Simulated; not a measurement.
# Rb4CdAs2, r2SCAN: a self-consistent calculation at fixed positions

Program: an electronic-structure code (development build), plane waves with its own PAW datasets. The cell is a known structure type with other elements put in, then strained and with its atoms displaced. It was generated, and needn't be a real material.

## Input

Lengths are in Å, energies in eV and positions fractional. Keys for the starting density, mixing and convergence are left out.

```yaml
crystal:
  lattice:
    - [5.896092, 0.014365, -0.032482]
    - [2.960078, 5.134165, -0.066292]
    - [2.901497, 1.62622, 9.0622]
  atoms:
    - { symbol: Rb, position: [0.79536, 0.811298, 0.620864] }
    - { symbol: Rb, position: [0.196976, 0.218374, 0.375993] }
    - { symbol: Rb, position: [0.59103, 0.628642, 0.162224] }
    - { symbol: Rb, position: [0.39692, 0.399215, 0.841392] }
    - { symbol: Cd, position: [0.9937, 0.99095, 0.99074] }
    - { symbol: As, position: [0.909605, 0.911617, 0.24826] }
    - { symbol: As, position: [0.103217, 0.074663, 0.749199] }
kpoints:
  mp_grid: { grid: [4, 4, 2], shift: [0.0, 0.5, 0.5] }
magnetization:
  spin_polarized: false
scf:
  occupations: { method: gaussian, width: 0.0151 }
  lower_state_search: "off"
hamiltonian:
  pseudopotentials: { kind: paw }
  xc: r2scan
basis:
  ecutwfc: 500
```

## Result

- Free energy: -31112.3166 eV per cell, -4444.6167 eV per atom (its zero depends on the PAW datasets)
- Energy extrapolated to zero smearing: -31112.3166 eV per cell
- Valence electrons: 86
- k-points at the start of the run: 16
- Spin: not polarised

Electrons near each atom are the smooth valence density's integral over a sphere (radii in Å: Rb 1.40, Cd 1.40, As 1.40). The spheres may overlap, only waves up to 11 Å⁻¹ are summed, and the values aren't ionic charges.

| Atom | Electrons |
|---|---|
| Rb 1 | 7.47 |
| Rb 2 | 7.47 |
| Rb 3 | 7.47 |
| Rb 4 | 7.47 |
| Cd 5 | 19.15 |
| As 6 | 14.15 |
| As 7 | 14.29 |

Long-wave Fourier components of the smooth valence density, as its integral over the cell times exp(-iG·r), in electrons:

| h k l | d, Å | Re | Im |
|---|---|---|---|
| 0 0 1 | 9.093 | 16.1 | 0.87 |
| 0 1 0 | 5.056 | 34.0 | 2.47 |
| 1 1 1 | 5.016 | 34.1 | 3.29 |
| 1 0 0 | 5.014 | 31.9 | -0.49 |
| 1 1 0 | 4.825 | 20.6 | 2.21 |
| 1 0 1 | 4.778 | 21.0 | 0.80 |
| 0 1 1 | 4.768 | 20.3 | 3.29 |
| 0 0 2 | 4.547 | -14.1 | 1.64 |
| 0 1 -1 | 4.137 | -1.70 | -0.16 |
| 1 0 -1 | 4.084 | -3.38 | -0.08 |
| 1 1 2 | 4.058 | 0.07 | 3.62 |
| 1 1 -1 | 3.771 | 14.9 | -0.51 |
| 1 0 2 | 3.727 | 15.4 | 3.39 |
| 0 1 2 | 3.700 | 14.6 | -0.34 |

This state isn't known to be the ground state.
